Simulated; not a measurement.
# Au2Cr2S4, PBEsol +U: a self-consistent calculation at fixed positions

Program: an electronic-structure code (development build), plane waves with its own PAW datasets. The cell is a known structure type with other elements put in, at an estimated volume. It was generated, and needn't be a real material.

## Input

Lengths are in Å, energies in eV and positions fractional. Keys for the starting density, mixing and convergence are left out.

```yaml
crystal:
  lattice:
    - [0.0, 6.0894174, 0.0]
    - [3.51573531, 0.0, 0.0]
    - [0.0, -2.02980546, 6.86278984]
  atoms:
    - { symbol: Au, position: [0.156, 0.0, 0.468] }
    - { symbol: Au, position: [0.656, 0.5, 0.468] }
    - { symbol: Cr, position: [0.0, 0.0, 0.0] }
    - { symbol: Cr, position: [0.5, 0.5, 0.0] }
    - { symbol: S, position: [0.2713, 0.0, 0.8139] }
    - { symbol: S, position: [0.7713, 0.5, 0.8139] }
    - { symbol: S, position: [0.2341, 0.5, 0.2023] }
    - { symbol: S, position: [0.7341, 0.0, 0.2023] }
kpoints:
  mp_grid: { grid: [3, 5, 3], shift: [0.0, 0.5, 0.0] }
magnetization:
  spin_polarized: true
scf:
  occupations: { method: fermi_dirac, width: 0.0776 }
hamiltonian:
  pseudopotentials: { kind: paw }
  xc: pbesol
  hubbard:
    projectors: all-electron-ortho-atomic
    sites: [{ species: Cr, l: d, u_eff: 2.48 }]
basis:
  ecutwfc: 420
```

## Result

- Free energy: -36251.7271 eV per cell, -4531.4659 eV per atom (its zero depends on the PAW datasets)
- Energy extrapolated to zero smearing: -36251.7256 eV per cell
- Valence electrons: 90
- k-points at the start of the run: 15
- Spin: collinear
- Total spin moment of the cell: about 6.0 μB

Electrons near each atom are the smooth valence density's integral over a sphere (radii in Å: Au 1.40, Cr 1.40, S 1.32). The spheres may overlap, only waves up to 11 Å⁻¹ are summed, and the values aren't ionic charges. The spin moments are the program's own, from other spheres that don't overlap.

| Atom | Electrons | Spin moment, μB |
|---|---|---|
| Au 1 | 17.74 | -0.03 |
| Au 2 | 17.74 | -0.03 |
| Cr 3 | 13.39 | 2.88 |
| Cr 4 | 13.39 | 2.88 |
| S 5 | 5.46 | -0.13 |
| S 6 | 5.46 | -0.13 |
| S 7 | 5.38 | -0.10 |
| S 8 | 5.38 | -0.10 |

Long-wave Fourier components of the smooth valence density, as its integral over the cell times exp(-iG·r), in electrons:

| h k l | d, Å | Re | Im |
|---|---|---|---|
| 0 0 1 | 6.863 | -1.18 | -7.15 |
| 0 0 2 | 3.431 | 34.6 | 11.1 |
| 1 1 0 | 3.012 | 30.5 | -19.4 |
| 1 -1 0 | 3.012 | 30.5 | -19.4 |
| 2 0 -1 | 3.012 | 30.5 | 19.4 |
| 1 1 -1 | 2.920 | 0.09 | 20.8 |
| 1 -1 -1 | 2.920 | 0.09 | 20.8 |
| 2 0 0 | 2.920 | 0.09 | -20.8 |
| 1 1 1 | 2.621 | 9.38 | 14.0 |
| 1 -1 1 | 2.621 | 9.38 | 14.0 |
| 2 0 -2 | 2.620 | 9.38 | -14.0 |
| 1 1 -2 | 2.448 | 15.9 | -19.0 |
| 1 -1 -2 | 2.448 | 15.9 | -19.0 |
| 2 0 1 | 2.448 | 15.9 | 19.0 |

This state isn't known to be the ground state.
